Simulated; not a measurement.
# AgBi, PBEsol: a self-consistent calculation at fixed positions

Program: an electronic-structure code (development build), plane waves with its own PAW datasets. The system is an isolated atom, molecule or cluster in a periodic box.

## Input

Lengths are in Å, energies in eV and positions fractional. Keys for the starting density, mixing and convergence are left out.

```yaml
crystal:
  lattice:
    - [11.563881, 0.0, 0.0]
    - [0.0, 10.013745, 0.0]
    - [0.0, 0.0, 11.326319]
  atoms:
    - { symbol: Ag, position: [0.847328, 0.43594, 0.386462] }
    - { symbol: Bi, position: [0.583828, 0.271266, 0.494904] }
kpoints:
  mp_grid: { grid: [1, 1, 1], shift: [0.0, 0.0, 0.0] }
magnetization:
  spin_polarized: false
scf:
  occupations: { method: fermi_dirac, width: 0.0187 }
  lower_state_search: "off"
hamiltonian:
  pseudopotentials: { kind: paw }
  xc: pbesol
basis:
  ecutwfc: 420
```

## Result

- Free energy: -19758.2273 eV per cell, -9879.1136 eV per atom (its zero depends on the PAW datasets)
- Energy extrapolated to zero smearing: -19758.2014 eV per cell
- Valence electrons: 34
- k-points at the start of the run: 1
- Spin: not polarised

Electrons near each atom are the smooth valence density's integral over a sphere (radii in Å: Ag 1.40, Bi 1.40). The spheres may overlap, only waves up to 11 Å⁻¹ are summed, and the values aren't ionic charges.

| Atom | Electrons |
|---|---|
| Ag 1 | 17.78 |
| Bi 2 | 12.63 |

Long-wave Fourier components of the smooth valence density, as its integral over the cell times exp(-iG·r), in electrons:

| h k l | d, Å | Re | Im |
|---|---|---|---|
| 1 0 0 | 11.564 | -1.79 | 22.3 |
| 0 0 1 | 11.326 | -28.1 | -12.5 |
| 0 1 0 | 10.014 | -18.6 | -21.0 |
| 1 0 1 | 8.092 | 13.7 | -24.1 |
| 1 0 -1 | 8.092 | -5.85 | -11.6 |
| 1 1 0 | 7.570 | 4.65 | -6.85 |
| 1 -1 0 | 7.570 | -20.1 | -21.6 |
| 0 1 1 | 7.502 | 9.08 | 29.0 |
| 0 1 -1 | 7.502 | 19.0 | 7.74 |
| 1 1 1 | 6.294 | -15.8 | 4.76 |
| 1 1 -1 | 6.294 | 5.46 | 0.79 |
| 1 -1 1 | 6.294 | 9.52 | 28.1 |
| 1 -1 -1 | 6.294 | 22.1 | 8.86 |
| 2 0 0 | 5.782 | 0.15 | 5.11 |

This state isn't known to be the ground state.
